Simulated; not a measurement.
# Mg2Ca2As, r2SCAN: a self-consistent calculation at fixed positions

Program: an electronic-structure code (development build), plane waves with its own PAW datasets. The cell is a crystal's, with a point defect. It was generated, and needn't be a real material.

## Input

Lengths are in Å, energies in eV and positions fractional. Keys for the starting density, mixing and convergence are left out.

```yaml
crystal:
  lattice:
    - [4.703833, 0.004862, 0.066038]
    - [0.004862, 4.371325, 0.039094]
    - [0.108432, 0.064191, 7.032292]
  atoms:
    - { symbol: Mg, position: [0.995781, 0.016903, 0.005369] }
    - { symbol: Mg, position: [0.485886, 0.488489, 0.993875] }
    - { symbol: Ca, position: [0.48675, 0.003229, 0.638606] }
    - { symbol: Ca, position: [0.014573, 0.503734, 0.364068] }
    - { symbol: As, position: [0.000939, 0.510024, 0.769385] }
kpoints:
  mp_grid: { grid: [4, 4, 3], shift: [0.5, 0.0, 0.5] }
magnetization:
  spin_polarized: false
scf:
  occupations: { method: fermi_dirac }
  lower_state_search: "off"
hamiltonian:
  pseudopotentials: { kind: paw }
  xc: r2scan
basis:
  ecutwfc: 500
```

## Result

- Free energy: -12362.1890 eV per cell, -2472.4378 eV per atom (its zero depends on the PAW datasets)
- Energy extrapolated to zero smearing: -12362.1311 eV per cell
- Valence electrons: 55
- k-points at the start of the run: 24
- Spin: not polarised

Electrons near each atom are the smooth valence density's integral over a sphere (radii in Å: Mg 1.40, Ca 1.40, As 1.40). The spheres may overlap, only waves up to 11 Å⁻¹ are summed, and the values aren't ionic charges.

| Atom | Electrons |
|---|---|
| Mg 1 | 8.90 |
| Mg 2 | 8.84 |
| Ca 3 | 8.35 |
| Ca 4 | 8.38 |
| As 5 | 14.14 |

Long-wave Fourier components of the smooth valence density, as its integral over the cell times exp(-iG·r), in electrons:

| h k l | d, Å | Re | Im |
|---|---|---|---|
| 0 0 1 | 7.029 | 8.77 | 13.8 |
| 1 0 0 | 4.702 | 12.6 | -1.90 |
| 0 1 0 | 4.371 | -12.2 | -0.67 |
| 1 0 1 | 3.963 | 1.37 | 1.25 |
| 1 0 -1 | 3.856 | 1.19 | -0.81 |
| 0 1 1 | 3.742 | -1.71 | -3.45 |
| 0 1 -1 | 3.682 | -0.66 | 0.83 |
| 0 0 2 | 3.515 | 2.20 | 2.71 |
| 1 1 0 | 3.204 | -7.77 | 1.61 |
| 1 -1 0 | 3.199 | -7.71 | 0.28 |
| 1 1 1 | 2.953 | 19.7 | -9.57 |
| 1 -1 1 | 2.919 | 20.9 | -8.81 |
| 1 -1 -1 | 2.904 | 18.3 | 10.9 |
| 1 1 -1 | 2.880 | 19.4 | 10.3 |

This state isn't known to be the ground state.
